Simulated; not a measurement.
# Ba3Dy4O8Cl, a composed functional: a self-consistent calculation at fixed positions

Program: an electronic-structure code (development build), plane waves with its own PAW datasets. The cell is a crystal's, with a point defect. It was generated, and needn't be a real material.

## Input

Lengths are in Å, energies in eV and positions fractional. Keys for the starting density, mixing and convergence are left out.

```yaml
crystal:
  lattice:
    - [6.437818, 0.064564, -0.005209]
    - [-3.162995, 5.483611, -0.060438]
    - [-3.207434, 1.706256, 8.536876]
  atoms:
    - { symbol: Ba, position: [0.990025, 0.994667, 0.993042] }
    - { symbol: Ba, position: [0.163608, 0.818869, 0.494431] }
    - { symbol: Ba, position: [0.553885, 0.430726, 0.694248] }
    - { symbol: Dy, position: [0.410803, 0.581354, 0.268484] }
    - { symbol: Dy, position: [0.867275, 0.11262, 0.587579] }
    - { symbol: Dy, position: [0.718159, 0.250732, 0.19338] }
    - { symbol: Dy, position: [0.299333, 0.711365, 0.883495] }
    - { symbol: O, position: [0.141303, 0.430872, 0.731037] }
    - { symbol: O, position: [0.591454, 0.028161, 0.732504] }
    - { symbol: O, position: [0.003584, 0.839378, 0.745518] }
    - { symbol: O, position: [0.095181, 0.252052, 0.388532] }
    - { symbol: O, position: [0.757044, 0.446705, 0.414587] }
    - { symbol: O, position: [0.547755, 0.855578, 0.409366] }
    - { symbol: O, position: [0.06415, 0.405088, 0.073039] }
    - { symbol: Cl, position: [0.577472, 0.54991, 0.087533] }
    - { symbol: O, position: [0.44601, 0.914212, 0.089794] }
kpoints:
  mp_grid: { grid: [4, 4, 2], shift: [0.0, 0.5, 0.5] }
magnetization:
  spin_polarized: false
scf:
  occupations: { method: fermi_dirac }
  lower_state_search: "off"
hamiltonian:
  pseudopotentials: { kind: paw }
  xc: { exchange: { rpbe: 0.26, slater: 0.74 }, correlation: pbe }
total_charge: 1
basis:
  ecutwfc: 420
```

## Result

- Free energy: -64391.5218 eV per cell, -4024.4701 eV per atom (its zero depends on the PAW datasets)
- Energy extrapolated to zero smearing: -64390.0051 eV per cell
- Valence electrons: 164
- k-points at the start of the run: 16
- Spin: not polarised

Electrons near each atom are the smooth valence density's integral over a sphere (radii in Å: Ba 1.40, Dy 1.40, O 0.95, Cl 1.28). The spheres may overlap, only waves up to 11 Å⁻¹ are summed, and the values aren't ionic charges.

| Atom | Electrons |
|---|---|
| Ba 1 | 7.33 |
| Ba 2 | 7.37 |
| Ba 3 | 7.32 |
| Dy 4 | 18.12 |
| Dy 5 | 17.90 |
| Dy 6 | 17.99 |
| Dy 7 | 18.04 |
| O 8 | 5.54 |
| O 9 | 5.52 |
| O 10 | 5.57 |
| O 11 | 5.49 |
| O 12 | 5.47 |
| O 13 | 5.55 |
| O 14 | 5.50 |
| Cl 15 | 6.56 |
| O 16 | 5.59 |

Long-wave Fourier components of the smooth valence density, as its integral over the cell times exp(-iG·r), in electrons:

| h k l | d, Å | Re | Im |
|---|---|---|---|
| 0 0 1 | 8.554 | -1.05 | -7.09 |
| 1 0 0 | 5.465 | -8.62 | 2.05 |
| 0 1 0 | 5.417 | -6.28 | 0.17 |
| 1 -1 -1 | 5.377 | -13.3 | -3.95 |
| 1 0 -1 | 5.163 | -21.6 | -36.3 |
| 1 -1 0 | 5.083 | -22.1 | 38.8 |
| 0 1 1 | 5.024 | -21.4 | 32.4 |
| 0 0 2 | 4.277 | -13.3 | -9.01 |
| 0 1 -1 | 4.230 | 3.05 | -6.08 |
| 1 0 1 | 4.196 | 0.00 | 5.37 |
| 1 -1 -2 | 4.159 | 3.72 | -2.91 |
| 1 0 -2 | 3.811 | -8.32 | 4.14 |
| 1 -1 1 | 3.776 | -7.54 | -3.22 |
| 0 1 2 | 3.714 | -10.9 | -4.91 |

This state isn't known to be the ground state.
